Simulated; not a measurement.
# Cl8Nb2, r2SCAN: a self-consistent calculation at fixed positions

Program: an electronic-structure code (development build), plane waves with its own PAW datasets. The cell is disordered. It was generated, and needn't be a real material.

## Input

Lengths are in Å, energies in eV and positions fractional. Keys for the starting density, mixing and convergence are left out.

```yaml
crystal:
  lattice:
    - [6.549115, 0.623448, 0.017174]
    - [-1.128735, 5.909776, -1.432446]
    - [0.34782, 0.689087, 6.830081]
  atoms:
    - { symbol: Cl, position: [0.828381, 0.170994, 0.86682] }
    - { symbol: Cl, position: [0.770804, 0.34618, 0.518213] }
    - { symbol: Cl, position: [0.833456, 0.587601, 0.165521] }
    - { symbol: Cl, position: [0.065137, 0.919691, 0.574313] }
    - { symbol: Cl, position: [0.945874, 0.04486, 0.220294] }
    - { symbol: Cl, position: [0.16429, 0.50349, 0.381209] }
    - { symbol: Cl, position: [0.283292, 0.805865, 0.075971] }
    - { symbol: Cl, position: [0.469478, 0.217789, 0.237887] }
    - { symbol: Nb, position: [0.565458, 0.816551, 0.551639] }
    - { symbol: Nb, position: [0.350577, 0.331101, 0.806329] }
kpoints:
  mp_grid: { grid: [3, 3, 3], shift: [0.0, 0.5, 0.0] }
magnetization:
  spin_polarized: false
scf:
  occupations: { method: fermi_dirac }
  lower_state_search: "off"
hamiltonian:
  pseudopotentials: { kind: paw }
  xc: r2scan
basis:
  ecutwfc: 500
```

## Result

- Free energy: -17786.8295 eV per cell, -1778.6829 eV per atom (its zero depends on the PAW datasets)
- Energy extrapolated to zero smearing: -17786.5471 eV per cell
- Valence electrons: 82
- k-points at the start of the run: 14
- Spin: not polarised

Electrons near each atom are the smooth valence density's integral over a sphere (radii in Å: Cl 1.28, Nb 1.40). The spheres may overlap, only waves up to 11 Å⁻¹ are summed, and the values aren't ionic charges.

| Atom | Electrons |
|---|---|
| Cl 1 | 6.01 |
| Cl 2 | 6.03 |
| Cl 3 | 6.02 |
| Cl 4 | 6.05 |
| Cl 5 | 5.98 |
| Cl 6 | 6.01 |
| Cl 7 | 6.02 |
| Cl 8 | 6.03 |
| Nb 9 | 10.55 |
| Nb 10 | 10.56 |

Long-wave Fourier components of the smooth valence density, as the integral over the cell of the density times exp(-iG·r), in electrons:

| h k l | d, Å | Re | Im |
|---|---|---|---|
| 0 0 1 | 6.794 | -8.25 | -2.79 |
| 1 0 0 | 6.543 | -2.38 | -0.46 |
| 0 1 0 | 6.099 | 1.72 | -5.34 |
| 0 1 -1 | 4.888 | -6.21 | -8.04 |
| 1 0 1 | 4.835 | 3.77 | -12.2 |
| 1 -1 0 | 4.660 | 1.07 | 2.03 |
| 1 0 -1 | 4.599 | -0.26 | 2.15 |
| 1 1 0 | 4.286 | 4.05 | 3.42 |
| 0 1 1 | 4.255 | 5.13 | -5.20 |
| 1 -1 1 | 4.125 | -5.28 | 0.68 |
| 1 1 -1 | 3.736 | 4.76 | 3.32 |
| 1 -1 -1 | 3.612 | 6.87 | -11.7 |
| 1 1 1 | 3.523 | 2.76 | 5.56 |
| 0 0 2 | 3.397 | -0.98 | -4.94 |

This state isn't known to be the ground state.
